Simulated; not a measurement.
# Au6Si6K2, a composed functional: a self-consistent calculation at fixed positions

Program: an electronic-structure code (development build), plane waves with its own PAW datasets. The cell is a slab in vacuum. It was generated, and needn't be a real material.

## Input

Lengths are in Å, energies in eV and positions fractional. Keys for the starting density, mixing and convergence are left out.

```yaml
crystal:
  lattice:
    - [7.047567, 0.0, 0.0]
    - [0.073101, 8.487681, 0.0]
    - [0.0, 0.0, 15.789366]
  atoms:
    - { symbol: Au, position: [0.25128, 0.063817, 0.062926] }
    - { symbol: Au, position: [0.741029, 0.920163, 0.19969] }
    - { symbol: Au, position: [0.541635, 0.576481, 0.070818] }
    - { symbol: Au, position: [0.951457, 0.57974, 0.067363] }
    - { symbol: Au, position: [0.448372, 0.413699, 0.212447] }
    - { symbol: Au, position: [0.038212, 0.428313, 0.204547] }
    - { symbol: Si, position: [0.251129, 0.376923, 0.062063] }
    - { symbol: Si, position: [0.747922, 0.599475, 0.205936] }
    - { symbol: Si, position: [0.549329, 0.879214, 0.066206] }
    - { symbol: Si, position: [0.945956, 0.882145, 0.080228] }
    - { symbol: Si, position: [0.461094, 0.113506, 0.208965] }
    - { symbol: Si, position: [0.02841, 0.130125, 0.210898] }
    - { symbol: K, position: [0.743466, 0.270642, 0.068545] }
    - { symbol: K, position: [0.237652, 0.760129, 0.206542] }
kpoints:
  mp_grid: { grid: [3, 2, 1], shift: [0.5, 0.5, 0.0] }
magnetization:
  spin_polarized: false
scf:
  occupations: { method: fermi_dirac }
  lower_state_search: "off"
hamiltonian:
  pseudopotentials: { kind: paw }
  xc:
    exchange: { pbe: { weight: 1.0, kappa: 0.543, mu: 0.2069 } }
    correlation: pbe
basis:
  ecutwfc: 420
```

## Result

- Free energy: -85551.8718 eV per cell, -6110.8480 eV per atom (its zero depends on the PAW datasets)
- Energy extrapolated to zero smearing: -85551.7026 eV per cell
- Valence electrons: 156
- k-points at the start of the run: 3
- Spin: not polarised

Electrons near each atom are the smooth valence density's integral over a sphere (radii in Å: Au 1.40, Si 1.40, K 1.40). The spheres may overlap, only waves up to 11 Å⁻¹ are summed, and the values aren't ionic charges.

| Atom | Electrons |
|---|---|
| Au 1 | 17.80 |
| Au 2 | 17.97 |
| Au 3 | 17.90 |
| Au 4 | 17.92 |
| Au 5 | 17.85 |
| Au 6 | 17.95 |
| Si 7 | 2.99 |
| Si 8 | 3.18 |
| Si 9 | 3.08 |
| Si 10 | 3.18 |
| Si 11 | 3.00 |
| Si 12 | 2.93 |
| K 13 | 7.91 |
| K 14 | 7.89 |

Long-wave Fourier components of the smooth valence density, as its integral over the cell times exp(-iG·r), in electrons:

| h k l | d, Å | Re | Im |
|---|---|---|---|
| 0 0 1 | 15.789 | 90.0 | -104 |
| 0 1 0 | 8.488 | -26.5 | 1.05 |
| 0 0 2 | 7.895 | -13.4 | -90.0 |
| 0 1 1 | 7.476 | -15.5 | 22.0 |
| 0 1 -1 | 7.476 | -13.5 | -15.2 |
| 1 0 0 | 7.047 | -0.69 | 0.68 |
| 1 0 1 | 6.435 | 1.85 | 0.54 |
| 1 0 -1 | 6.435 | -1.62 | -0.55 |
| 0 1 2 | 5.781 | 6.92 | 20.0 |
| 0 1 -2 | 5.781 | 0.60 | -10.5 |
| 1 1 0 | 5.445 | -15.6 | -0.63 |
| 1 -1 0 | 5.399 | 12.2 | -3.54 |
| 0 0 3 | 5.263 | -27.9 | -17.7 |
| 1 0 2 | 5.257 | 2.91 | -2.70 |

This state isn't known to be the ground state.
